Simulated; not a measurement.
# FO7Ag6P2, PBE: a self-consistent calculation at fixed positions

Program: an electronic-structure code (development build), plane waves with its own PAW datasets. The cell is a crystal's, with a point defect. It was generated, and needn't be a real material.

## Input

Lengths are in Å, energies in eV and positions fractional. Keys for the starting density, mixing and convergence are left out.

```yaml
crystal:
  lattice:
    - [6.169561, 0.114918, 0.161305]
    - [0.114918, 6.212356, -0.100205]
    - [0.161305, -0.100205, 6.147418]
  atoms:
    - { symbol: F, position: [0.342518, 0.398194, 0.346387] }
    - { symbol: O, position: [0.848313, 0.173764, 0.150889] }
    - { symbol: O, position: [0.642878, 0.609753, 0.369064] }
    - { symbol: O, position: [0.150132, 0.838393, 0.14057] }
    - { symbol: O, position: [0.326668, 0.6583, 0.634838] }
    - { symbol: O, position: [0.857254, 0.872952, 0.850086] }
    - { symbol: O, position: [0.653868, 0.337788, 0.655081] }
    - { symbol: O, position: [0.139861, 0.122579, 0.858802] }
    - { symbol: Ag, position: [0.498841, 0.272753, 0.004215] }
    - { symbol: Ag, position: [0.744717, 0.990127, 0.51681] }
    - { symbol: Ag, position: [0.485356, 0.746934, 0.988619] }
    - { symbol: Ag, position: [0.241427, 0.996417, 0.506464] }
    - { symbol: Ag, position: [0.9837, 0.518899, 0.23517] }
    - { symbol: Ag, position: [0.988487, 0.508329, 0.740811] }
    - { symbol: P, position: [0.015104, 0.004365, 0.002819] }
    - { symbol: P, position: [0.494651, 0.515989, 0.504031] }
kpoints:
  mp_grid: { grid: [3, 3, 3], shift: [0.5, 0.5, 0.5] }
magnetization:
  spin_polarized: false
scf:
  occupations: { method: fermi_dirac }
  lower_state_search: "off"
hamiltonian:
  pseudopotentials: { kind: paw }
  xc: pbe
total_charge: -2
basis:
  ecutwfc: 420
```

## Result

- Free energy: -51807.1780 eV per cell, -3237.9486 eV per atom (its zero depends on the PAW datasets)
- Energy extrapolated to zero smearing: -51807.1473 eV per cell
- Valence electrons: 175
- k-points at the start of the run: 14
- Spin: not polarised

Electrons near each atom are the smooth valence density's integral over a sphere (radii in Å: F 0.96, O 0.95, Ag 1.40, P 1.39). The spheres may overlap, only waves up to 11 Å⁻¹ are summed, and the values aren't ionic charges.

| Atom | Electrons |
|---|---|
| F 1 | 6.87 |
| O 2 | 5.74 |
| O 3 | 6.11 |
| O 4 | 5.82 |
| O 5 | 5.90 |
| O 6 | 5.80 |
| O 7 | 5.65 |
| O 8 | 6.06 |
| Ag 9 | 17.97 |
| Ag 10 | 17.96 |
| Ag 11 | 17.97 |
| Ag 12 | 17.99 |
| Ag 13 | 18.00 |
| Ag 14 | 17.95 |
| P 15 | 9.57 |
| P 16 | 10.06 |

Long-wave Fourier components of the smooth valence density, as its integral over the cell times exp(-iG·r), in electrons:

| h k l | d, Å | Re | Im |
|---|---|---|---|
| 0 1 0 | 6.207 | -4.63 | 4.25 |
| 1 0 0 | 6.160 | 1.07 | -0.43 |
| 0 0 1 | 6.138 | 0.02 | 2.71 |
| 1 0 1 | 4.469 | -11.5 | -0.59 |
| 1 1 0 | 4.458 | -2.38 | 0.56 |
| 0 1 -1 | 4.440 | -10.2 | -8.41 |
| 0 1 1 | 4.292 | -12.8 | 4.36 |
| 1 -1 0 | 4.290 | -10.4 | -4.37 |
| 1 0 -1 | 4.237 | -8.00 | -1.67 |
| 1 1 1 | 3.632 | 4.01 | -1.30 |
| 1 -1 1 | 3.621 | -2.47 | -2.26 |
| 1 1 -1 | 3.583 | 1.76 | -0.20 |
| 1 -1 -1 | 3.421 | 1.76 | -0.86 |
| 0 2 0 | 3.103 | 23.3 | 1.37 |

This state isn't known to be the ground state.
